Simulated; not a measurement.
# Ru2SiGeHo, BLYP: a self-consistent calculation at fixed positions

Program: an electronic-structure code (development build), plane waves with its own PAW datasets. The cell is a crystal's, with a point defect. It was generated, and needn't be a real material.

## Input

Lengths are in Å, energies in eV and positions fractional. Keys for the starting density, mixing and convergence are left out.

```yaml
crystal:
  lattice:
    - [0.053373, 4.137721, 0.011723]
    - [4.203305, 0.053373, 0.056396]
    - [2.063654, 2.082101, -4.778863]
  atoms:
    - { symbol: Ru, position: [0.750406, 0.247366, 0.504435] }
    - { symbol: Ru, position: [0.262617, 0.769557, 0.498495] }
    - { symbol: Si, position: [0.374373, 0.371733, 0.271862] }
    - { symbol: Ge, position: [0.647229, 0.624868, 0.742046] }
    - { symbol: Ho, position: [0.001871, 0.976495, 0.011319] }
kpoints:
  mp_grid: { grid: [5, 5, 4], shift: [0.0, 0.5, 0.0] }
magnetization:
  spin_polarized: false
scf:
  occupations: { method: fermi_dirac }
  lower_state_search: "off"
hamiltonian:
  pseudopotentials: { kind: paw }
  xc: blyp
basis:
  ecutwfc: 420
```

## Result

- Free energy: -28071.6528 eV per cell, -5614.3306 eV per atom (its zero depends on the PAW datasets)
- Energy extrapolated to zero smearing: -28071.2792 eV per cell
- Valence electrons: 71
- k-points at the start of the run: 51
- Spin: not polarised

Electrons near each atom are the smooth valence density's integral over a sphere (radii in Å: Ru 1.40, Si 1.40, Ge 1.40, Ho 1.40). The spheres may overlap, only waves up to 11 Å⁻¹ are summed, and the values aren't ionic charges.

| Atom | Electrons |
|---|---|
| Ru 1 | 15.55 |
| Ru 2 | 15.54 |
| Si 3 | 4.07 |
| Ge 4 | 13.68 |
| Ho 5 | 18.99 |

Long-wave Fourier components of the smooth valence density, as its integral over the cell times exp(-iG·r), in electrons:

| h k l | d, Å | Re | Im |
|---|---|---|---|
| 0 0 1 | 4.812 | -9.90 | 8.39 |
| 0 1 0 | 3.889 | 8.13 | 8.64 |
| 0 1 1 | 3.813 | 5.92 | -5.36 |
| 1 0 0 | 3.808 | 6.84 | 7.26 |
| 1 0 1 | 3.793 | 6.51 | -6.83 |
| 1 1 1 | 2.986 | 5.09 | 1.89 |
| 1 -1 0 | 2.911 | 4.73 | -3.73 |
| 0 1 -1 | 2.583 | 17.5 | 8.28 |
| 1 1 0 | 2.563 | 27.0 | -8.00 |
| 1 0 -1 | 2.541 | 20.7 | 5.25 |
| 1 0 2 | 2.529 | 18.2 | -7.98 |
| 0 1 2 | 2.517 | 19.7 | -5.20 |
| 1 1 2 | 2.512 | 28.0 | 6.26 |
| 1 -1 1 | 2.507 | 28.2 | 5.44 |

This state isn't known to be the ground state.
